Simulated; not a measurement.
# Co4Sb4, PBE: a self-consistent calculation at fixed positions

Program: an electronic-structure code (development build), plane waves with its own PAW datasets. The cell is a known structure type with other elements put in, then strained and with its atoms displaced. It was generated, and needn't be a real material.

## Input

Lengths are in Å, energies in eV and positions fractional. Keys for the starting density, mixing and convergence are left out.

```yaml
crystal:
  lattice:
    - [5.192445, -0.052625, -0.163843]
    - [-0.052625, 5.191606, 0.222051]
    - [-0.163843, 0.222051, 5.097441]
  atoms:
    - { symbol: Co, position: [0.162177, 0.115448, 0.134198] }
    - { symbol: Co, position: [0.398681, 0.793389, 0.632417] }
    - { symbol: Co, position: [0.687874, 0.389645, 0.842907] }
    - { symbol: Co, position: [0.861175, 0.66995, 0.355083] }
    - { symbol: Sb, position: [0.803477, 0.855614, 0.744989] }
    - { symbol: Sb, position: [0.710924, 0.161547, 0.40972] }
    - { symbol: Sb, position: [0.373402, 0.629605, 0.13842] }
    - { symbol: Sb, position: [0.142717, 0.313336, 0.67378] }
kpoints:
  mp_grid: { grid: [4, 4, 4], shift: [0.0, 0.0, 0.5] }
magnetization:
  spin_polarized: false
scf:
  occupations: { method: fermi_dirac }
  lower_state_search: "off"
hamiltonian:
  pseudopotentials: { kind: paw }
  xc: pbe
basis:
  ecutwfc: 420
```

## Result

- Free energy: -46435.2861 eV per cell, -5804.4108 eV per atom (its zero depends on the PAW datasets)
- Energy extrapolated to zero smearing: -46435.1378 eV per cell
- Valence electrons: 128
- k-points at the start of the run: 32
- Spin: not polarised

Electrons near each atom are the smooth valence density's integral over a sphere (radii in Å: Co 1.39, Sb 1.40). The spheres may overlap, only waves up to 11 Å⁻¹ are summed, and the values aren't ionic charges.

| Atom | Electrons |
|---|---|
| Co 1 | 16.45 |
| Co 2 | 16.95 |
| Co 3 | 16.69 |
| Co 4 | 16.74 |
| Sb 5 | 13.88 |
| Sb 6 | 13.58 |
| Sb 7 | 13.15 |
| Sb 8 | 13.30 |

Long-wave Fourier components of the smooth valence density, as the integral over the cell of the density times exp(-iG·r), in electrons:

| h k l | d, Å | Re | Im |
|---|---|---|---|
| 1 0 0 | 5.184 | -0.15 | 8.85 |
| 0 1 0 | 5.176 | -2.72 | 5.11 |
| 0 0 1 | 5.076 | -9.42 | 7.69 |
| 0 1 1 | 3.789 | -3.40 | -14.4 |
| 1 0 -1 | 3.745 | 6.29 | -2.53 |
| 1 -1 0 | 3.693 | 7.72 | 4.22 |
| 1 1 0 | 3.634 | 3.08 | -17.3 |
| 1 0 1 | 3.519 | -9.21 | -20.4 |
| 0 1 -1 | 3.479 | -6.13 | -7.79 |
| 1 -1 -1 | 3.148 | 24.4 | -1.41 |
| 1 1 1 | 2.978 | 18.2 | -8.01 |
| 1 1 -1 | 2.932 | 9.32 | -11.3 |
| 1 -1 1 | 2.847 | 5.04 | -13.4 |
| 2 0 0 | 2.592 | -26.8 | 5.39 |

This state isn't known to be the ground state. Spin polarisation was switched off, and a magnetic state may lie much lower.
